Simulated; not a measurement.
# Pb2O7N2F2, a composed functional: a self-consistent calculation at fixed positions

Program: an electronic-structure code (development build), plane waves with its own PAW datasets. The cell is a slab in vacuum. It was generated, and needn't be a real material.

## Input

Lengths are in Å, energies in eV and positions fractional. Keys for the starting density, mixing and convergence are left out.

```yaml
crystal:
  lattice:
    - [7.734574, 0.0, 0.0]
    - [1.478293, -4.654272, 0.0]
    - [0.0, 0.0, 16.962198]
  atoms:
    - { symbol: Pb, position: [0.754649, 0.122707, 0.039668] }
    - { symbol: Pb, position: [0.249947, 0.867493, 0.037428] }
    - { symbol: O, position: [0.779318, 0.303434, 0.187195] }
    - { symbol: O, position: [0.250156, 0.068379, 0.187892] }
    - { symbol: O, position: [0.624566, 0.693246, 0.122906] }
    - { symbol: O, position: [0.387498, 0.317357, 0.250848] }
    - { symbol: O, position: [0.645389, 0.691521, 0.248863] }
    - { symbol: O, position: [0.381881, 0.314566, 0.124059] }
    - { symbol: "N", position: [0.687224, 0.572114, 0.188023] }
    - { symbol: "N", position: [0.344151, 0.240467, 0.188004] }
    - { symbol: F, position: [0.012327, 0.801887, 0.26002] }
    - { symbol: F, position: [0.010652, 0.78456, 0.115394] }
    - { symbol: O, position: [0.002669, 0.286468, 0.035592] }
kpoints:
  mp_grid: { grid: [3, 4, 1], shift: [0.5, 0.5, 0.0] }
magnetization:
  spin_polarized: false
scf:
  occupations: { method: fermi_dirac, width: 0.0374 }
  lower_state_search: "off"
hamiltonian:
  pseudopotentials: { kind: paw }
  xc: { exchange: r2scan, correlation: pbe }
basis:
  ecutwfc: 500
```

## Result

- Free energy: -30186.7803 eV per cell, -2322.0600 eV per atom (its zero depends on the PAW datasets)
- Energy extrapolated to zero smearing: -30186.7184 eV per cell
- Valence electrons: 94
- k-points at the start of the run: 6
- Spin: not polarised

Electrons near each atom are the smooth valence density's integral over a sphere (radii in Å: Pb 1.40, O 0.95, N 1.02, F 0.96). The spheres may overlap, only waves up to 11 Å⁻¹ are summed, and the values aren't ionic charges.

| Atom | Electrons |
|---|---|
| Pb 1 | 11.72 |
| Pb 2 | 11.71 |
| O 3 | 5.84 |
| O 4 | 5.89 |
| O 5 | 5.95 |
| O 6 | 5.99 |
| O 7 | 6.06 |
| O 8 | 6.10 |
| N 9 | 6.80 |
| N 10 | 7.02 |
| F 11 | 6.42 |
| F 12 | 6.63 |
| O 13 | 5.47 |

Long-wave Fourier components of the smooth valence density, as its integral over the cell times exp(-iG·r), in electrons:

| h k l | d, Å | Re | Im |
|---|---|---|---|
| 0 0 1 | 16.962 | 53.5 | -60.0 |
| 0 0 2 | 8.481 | -4.64 | -46.4 |
| 1 0 0 | 7.372 | 0.69 | 0.22 |
| 1 0 1 | 6.761 | 4.17 | 3.62 |
| 1 0 -1 | 6.761 | 3.18 | -3.81 |
| 0 0 3 | 5.654 | -6.62 | -7.07 |
| 1 0 2 | 5.564 | 9.43 | 1.02 |
| 1 0 -2 | 5.564 | 8.69 | -2.34 |
| 0 1 0 | 4.654 | 8.21 | -1.79 |
| 1 1 0 | 4.617 | 8.49 | -1.72 |
| 0 1 1 | 4.488 | 10.9 | -3.01 |
| 0 1 -1 | 4.488 | 9.76 | -4.69 |
| 1 0 3 | 4.486 | 9.40 | -5.82 |
| 1 0 -3 | 4.486 | 9.81 | 4.50 |

This state isn't known to be the ground state.
